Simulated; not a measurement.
# OsNiYb, a composed functional: a self-consistent calculation at fixed positions

Program: an electronic-structure code (development build), plane waves with its own PAW datasets. The cell is a known structure type with other elements put in, then strained and with its atoms displaced. It was generated, and needn't be a real material.

## Input

Lengths are in Å, energies in eV and positions fractional. Keys for the starting density, mixing and convergence are left out.

```yaml
crystal:
  lattice:
    - [-0.027403, 2.915323, 2.950836]
    - [2.921746, -0.010458, 2.933891]
    - [2.902116, 2.878748, 0.009173]
  atoms:
    - { symbol: Os, position: [0.937484, 0.017002, 0.083784] }
    - { symbol: Ni, position: [0.276188, 0.285437, 0.247164] }
    - { symbol: Yb, position: [0.569318, 0.510746, 0.449961] }
kpoints:
  mp_grid: { grid: [5, 5, 5], shift: [0.0, 0.5, 0.0] }
magnetization:
  spin_polarized: false
scf:
  occupations: { method: fermi_dirac }
  lower_state_search: "off"
hamiltonian:
  pseudopotentials: { kind: paw }
  xc: { exchange: { pbe: 0.22, rpbe: 0.78 }, correlation: lyp }
basis:
  ecutwfc: 420
```

## Result

- Free energy: -31016.1780 eV per cell, -10338.7260 eV per atom (its zero depends on the PAW datasets)
- Energy extrapolated to zero smearing: -31016.0727 eV per cell
- Valence electrons: 58
- k-points at the start of the run: 63
- Spin: not polarised

Electrons near each atom are the smooth valence density's integral over a sphere (radii in Å: Os 1.40, Ni 1.38, Yb 1.40). The spheres may overlap, only waves up to 11 Å⁻¹ are summed, and the values aren't ionic charges.

| Atom | Electrons |
|---|---|
| Os 1 | 15.06 |
| Ni 2 | 18.34 |
| Yb 3 | 22.64 |

Long-wave Fourier components of the smooth valence density, as its integral over the cell times exp(-iG·r), in electrons:

| h k l | d, Å | Re | Im |
|---|---|---|---|
| 1 0 0 | 3.405 | -8.85 | -2.80 |
| 0 1 0 | 3.379 | -10.6 | -13.9 |
| 1 1 1 | 3.362 | -2.16 | 14.3 |
| 0 0 1 | 3.348 | -7.67 | -24.8 |
| 1 1 0 | 2.938 | 10.3 | -0.14 |
| 0 1 1 | 2.925 | 9.63 | 1.40 |
| 1 0 1 | 2.902 | 11.5 | -1.15 |
| 1 -1 0 | 2.077 | 27.1 | -1.15 |
| 1 0 -1 | 2.075 | 22.9 | -5.98 |
| 2 1 1 | 2.074 | 24.6 | -11.8 |
| 1 2 1 | 2.070 | 25.8 | -10.9 |
| 0 1 -1 | 2.055 | 26.6 | -4.90 |
| 1 1 2 | 2.044 | 25.8 | -5.83 |
| 2 1 0 | 1.777 | 2.01 | 18.8 |

This state isn't known to be the ground state.
